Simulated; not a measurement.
# Cr2O2Br, r2SCAN +U: a self-consistent calculation at fixed positions

Program: an electronic-structure code (development build), plane waves with its own PAW datasets. The cell is a crystal's, with a point defect. It was generated, and needn't be a real material.

## Input

Lengths are in Å, energies in eV and positions fractional. Keys for the starting density, mixing and convergence are left out.

```yaml
crystal:
  lattice:
    - [3.890293, -0.000235, 0.005603]
    - [-0.000196, 3.255276, 0.000294]
    - [0.012126, 0.000762, 8.42112]
  atoms:
    - { symbol: Cr, position: [0.224187, 0.243742, 0.095119], spin: 3.0 }
    - { symbol: Cr, position: [0.774461, 0.754802, 0.904453], spin: -3.0 }
    - { symbol: O, position: [0.241637, 0.734705, 0.969314] }
    - { symbol: O, position: [0.760155, 0.221373, 0.04192] }
    - { symbol: Br, position: [0.75502, 0.259127, 0.673032] }
kpoints:
  mp_grid: { grid: [5, 6, 2], shift: [0.0, 0.0, 0.5] }
magnetization:
  spin_polarized: true
scf:
  occupations: { method: fermi_dirac, width: 0.0175 }
hamiltonian:
  pseudopotentials: { kind: paw }
  xc: r2scan
  hubbard:
    projectors: all-electron-ortho-atomic
    sites:
      - { species: Cr, l: d, u_eff: 3.46 }
      - { species: O, l: p, u_eff: 0.0 }
    v: [{ species: [Cr, O], l: [d, p], v: 1.1, r_cut: 2.235 }]
basis:
  ecutwfc: 500
```

## Result

- Free energy: -10695.7751 eV per cell, -2139.1550 eV per atom (its zero depends on the PAW datasets)
- Energy extrapolated to zero smearing: -10695.7751 eV per cell
- Valence electrons: 47
- k-points at the start of the run: 30
- Spin: collinear
- Total spin moment of the cell: about 1.0 μB

Electrons near each atom are the smooth valence density's integral over a sphere (radii in Å: Cr 1.40, O 0.95, Br 1.40). The spheres may overlap, only waves up to 11 Å⁻¹ are summed, and the values aren't ionic charges. The spin moments are the program's own, from other spheres that don't overlap.

| Atom | Electrons | Spin moment, μB |
|---|---|---|
| Cr 1 | 13.85 | 2.82 |
| Cr 2 | 13.70 | -2.38 |
| O 3 | 5.84 | -0.01 |
| O 4 | 5.83 | 0.00 |
| Br 5 | 6.17 | 0.03 |

Long-wave Fourier components of the smooth valence density, as its integral over the cell times exp(-iG·r), in electrons:

| h k l | d, Å | Re | Im |
|---|---|---|---|
| 0 0 1 | 8.421 | 30.0 | 5.27 |
| 0 0 2 | 4.210 | 14.9 | -4.49 |
| 1 0 0 | 3.890 | 4.11 | 4.02 |
| 1 0 1 | 3.535 | -9.18 | -1.87 |
| 1 0 -1 | 3.528 | 15.5 | -1.89 |
| 0 1 0 | 3.255 | 0.88 | -3.44 |
| 0 1 1 | 3.037 | -9.01 | 0.85 |
| 0 1 -1 | 3.036 | 11.0 | 1.84 |
| 1 0 2 | 2.861 | -9.21 | -2.15 |
| 1 0 -2 | 2.853 | 12.1 | -1.71 |
| 0 0 3 | 2.807 | 5.21 | -1.26 |
| 0 1 2 | 2.576 | -20.2 | 0.92 |
| 0 1 -2 | 2.575 | 21.4 | 1.92 |
| 1 -1 0 | 2.497 | 6.67 | 1.11 |

This state isn't known to be the ground state.
